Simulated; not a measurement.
# Ru2Si2Ho, PBE: a self-consistent calculation at fixed positions

Program: an electronic-structure code (development build), plane waves with its own PAW datasets. The cell is strained, with displaced atoms. It was generated, and needn't be a real material.

## Input

Lengths are in Å, energies in eV and positions fractional. Keys for the starting density, mixing and convergence are left out.

```yaml
crystal:
  lattice:
    - [-0.009631, 4.060812, -0.054499]
    - [4.178781, -0.009631, -0.048861]
    - [2.140618, 2.0881, -4.708042]
  atoms:
    - { symbol: Ru, position: [0.762864, 0.28156, 0.499987] }
    - { symbol: Ru, position: [0.272485, 0.751533, 0.463945] }
    - { symbol: Si, position: [0.348518, 0.413831, 0.223486] }
    - { symbol: Si, position: [0.693478, 0.662774, 0.69327] }
    - { symbol: Ho, position: [0.968237, 0.99905, 0.015807] }
kpoints:
  mp_grid: { grid: [5, 5, 4], shift: [0.0, 0.0, 0.0] }
magnetization:
  spin_polarized: false
scf:
  occupations: { method: fermi_dirac }
  lower_state_search: "off"
hamiltonian:
  pseudopotentials: { kind: paw }
  xc: pbe
basis:
  ecutwfc: 420
```

## Result

- Free energy: -24348.7402 eV per cell, -4869.7480 eV per atom (its zero depends on the PAW datasets)
- Energy extrapolated to zero smearing: -24348.3739 eV per cell
- Valence electrons: 61
- k-points at the start of the run: 51
- Spin: not polarised

Electrons near each atom are the smooth valence density's integral over a sphere (radii in Å: Ru 1.40, Si 1.40, Ho 1.40). The spheres may overlap, only waves up to 11 Å⁻¹ are summed, and the values aren't ionic charges.

| Atom | Electrons |
|---|---|
| Ru 1 | 15.69 |
| Ru 2 | 15.71 |
| Si 3 | 4.14 |
| Si 4 | 4.44 |
| Ho 5 | 19.04 |

Long-wave Fourier components of the smooth valence density, as its integral over the cell times exp(-iG·r), in electrons:

| h k l | d, Å | Re | Im |
|---|---|---|---|
| 0 0 1 | 4.654 | -8.93 | -4.72 |
| 0 1 1 | 3.846 | 18.1 | -1.47 |
| 0 1 0 | 3.778 | 10.9 | 0.95 |
| 1 0 1 | 3.758 | 10.5 | 1.16 |
| 1 0 0 | 3.685 | 12.8 | 3.36 |
| 1 -1 0 | 2.919 | -3.79 | 2.92 |
| 1 1 1 | 2.904 | -3.28 | 3.08 |
| 0 1 2 | 2.520 | 7.58 | -2.63 |
| 1 1 2 | 2.504 | 27.2 | 0.31 |
| 1 0 2 | 2.498 | 15.6 | 0.64 |
| 1 -1 1 | 2.476 | 27.5 | 2.88 |
| 1 -1 -1 | 2.470 | 25.8 | 1.56 |
| 0 1 -1 | 2.463 | 12.0 | 0.88 |
| 1 0 -1 | 2.434 | 13.9 | 2.55 |

This state isn't known to be the ground state.
